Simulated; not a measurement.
# F6ZnSn, PBE: a self-consistent calculation at fixed positions

Program: an electronic-structure code (development build), plane waves with its own PAW datasets. The cell is a known structure type with other elements put in, at an estimated volume. It was generated, and needn't be a real material.

## Input

Lengths are in Å, energies in eV and positions fractional. Keys for the starting density, mixing and convergence are left out.

```yaml
crystal:
  lattice:
    - [5.239219, 0.0, 0.0]
    - [-2.619609, 4.5373, 0.0]
    - [0.0, -3.024863, 4.705862]
  atoms:
    - { symbol: F, position: [0.421, 0.23, 0.249] }
    - { symbol: F, position: [0.019, 0.44, 0.249] }
    - { symbol: F, position: [0.809, 0.828, 0.249] }
    - { symbol: F, position: [0.579, 0.77, 0.751] }
    - { symbol: F, position: [0.981, 0.56, 0.751] }
    - { symbol: F, position: [0.191, 0.172, 0.751] }
    - { symbol: Zn, position: [0.5, 0.0, 0.5] }
    - { symbol: Sn, position: [0.0, 0.0, 0.0] }
kpoints:
  mp_grid: { grid: [4, 5, 4], shift: [0.0, 0.0, 0.0] }
magnetization:
  spin_polarized: false
scf:
  occupations: { method: cold, width: 0.0823 }
  lower_state_search: "off"
hamiltonian:
  pseudopotentials: { kind: paw }
  xc: pbe
basis:
  ecutwfc: 420
```

## Result

- Free energy: -14194.0887 eV per cell, -1774.2611 eV per atom (its zero depends on the PAW datasets)
- Energy extrapolated to zero smearing: -14194.0887 eV per cell
- Valence electrons: 68
- k-points at the start of the run: 42
- Spin: not polarised

Electrons near each atom are the smooth valence density's integral over a sphere (radii in Å: F 0.96, Zn 1.40, Sn 1.40). The spheres may overlap, only waves up to 11 Å⁻¹ are summed, and the values aren't ionic charges.

| Atom | Electrons |
|---|---|
| F 1 | 6.67 |
| F 2 | 6.67 |
| F 3 | 6.67 |
| F 4 | 6.67 |
| F 5 | 6.67 |
| F 6 | 6.67 |
| Zn 7 | 10.46 |
| Sn 8 | 12.74 |

Long-wave Fourier components of the smooth valence density, as its integral over the cell times exp(-iG·r), in electrons:

| h k l | d, Å | Re | Im |
|---|---|---|---|
| 0 0 1 | 4.706 | 0.91 | 0.00 |
| 1 0 0 | 4.320 | 6.51 | 0.00 |
| 0 1 -1 | 4.320 | 6.51 | 0.00 |
| 1 -1 0 | 4.320 | 6.51 | 0.00 |
| 0 1 0 | 3.817 | 14.5 | 0.00 |
| 1 0 -1 | 3.817 | 14.5 | 0.00 |
| 1 -1 1 | 3.817 | 14.5 | 0.00 |
| 0 1 -2 | 2.786 | 19.1 | 0.00 |
| 1 0 1 | 2.786 | 19.1 | 0.00 |
| 1 -1 -1 | 2.786 | 19.1 | 0.00 |
| 1 1 -1 | 2.620 | 1.50 | 0.00 |
| 1 -2 1 | 2.620 | 1.50 | 0.00 |
| 2 -1 0 | 2.620 | 1.50 | 0.00 |
| 0 1 1 | 2.397 | -5.39 | 0.00 |

This state isn't known to be the ground state.
